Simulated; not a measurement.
# Ca2Ti2N4, PBE: a self-consistent calculation at fixed positions

Program: an electronic-structure code (development build), plane waves with its own PAW datasets. The cell matches entry 4002732 of the Crystallography Open Database, at 1.014 times its volume per atom.

## Input

Lengths are in Å, energies in eV and positions fractional. Keys for the starting density, mixing and convergence are left out.

```yaml
crystal:
  lattice:
    - [3.954255, 0.0, 0.0]
    - [0.0, 3.629397, 0.0]
    - [0.0, 0.0, 7.576118]
  atoms:
    - { symbol: Ca, position: [0.25, 0.75, 0.849] }
    - { symbol: Ca, position: [0.75, 0.25, 0.151] }
    - { symbol: Ti, position: [0.25, 0.75, 0.414] }
    - { symbol: Ti, position: [0.75, 0.25, 0.586] }
    - { symbol: "N", position: [0.25, 0.25, 0.5255] }
    - { symbol: "N", position: [0.75, 0.75, 0.4745] }
    - { symbol: "N", position: [0.25, 0.75, 0.1632] }
    - { symbol: "N", position: [0.75, 0.25, 0.8368] }
kpoints:
  mp_grid: { grid: [5, 5, 3], shift: [0.0, 0.0, 0.0] }
magnetization:
  spin_polarized: false
scf:
  occupations: { method: methfessel_paxton, width: 0.0823 }
  lower_state_search: "off"
hamiltonian:
  pseudopotentials: { kind: paw }
  xc: pbe
basis:
  ecutwfc: 420
```

## Result

- Free energy: -10180.1709 eV per cell, -1272.5214 eV per atom (its zero depends on the PAW datasets)
- Energy extrapolated to zero smearing: -10180.1709 eV per cell
- Valence electrons: 64
- k-points at the start of the run: 18
- Spin: not polarised

Electrons near each atom are the smooth valence density's integral over a sphere (radii in Å: Ca 1.40, Ti 1.40, N 1.02). The spheres may overlap, only waves up to 11 Å⁻¹ are summed, and the values aren't ionic charges.

| Atom | Electrons |
|---|---|
| Ca 1 | 8.50 |
| Ca 2 | 8.50 |
| Ti 3 | 11.94 |
| Ti 4 | 11.94 |
| N 5 | 5.03 |
| N 6 | 5.03 |
| N 7 | 4.80 |
| N 8 | 4.80 |

Long-wave Fourier components of the smooth valence density, as its integral over the cell times exp(-iG·r), in electrons:

| h k l | d, Å | Re | Im |
|---|---|---|---|
| 0 0 1 | 7.576 | -12.7 | 0.00 |
| 0 0 2 | 3.788 | 7.56 | 0.00 |
| 1 0 1 | 3.506 | -3.59 | 0.00 |
| 1 0 -1 | 3.506 | 3.59 | 0.00 |
| 0 1 1 | 3.273 | 5.84 | 0.00 |
| 0 1 -1 | 3.273 | -5.84 | 0.00 |
| 1 0 2 | 2.735 | 14.0 | 0.00 |
| 1 0 -2 | 2.735 | -14.0 | 0.00 |
| 1 1 0 | 2.674 | 23.3 | 0.00 |
| 1 -1 0 | 2.674 | -23.3 | 0.00 |
| 0 1 2 | 2.621 | -17.4 | 0.00 |
| 0 1 -2 | 2.621 | 17.4 | 0.00 |
| 0 0 3 | 2.525 | -19.9 | 0.00 |
| 1 1 1 | 2.521 | 3.79 | 0.00 |

This state isn't known to be the ground state.
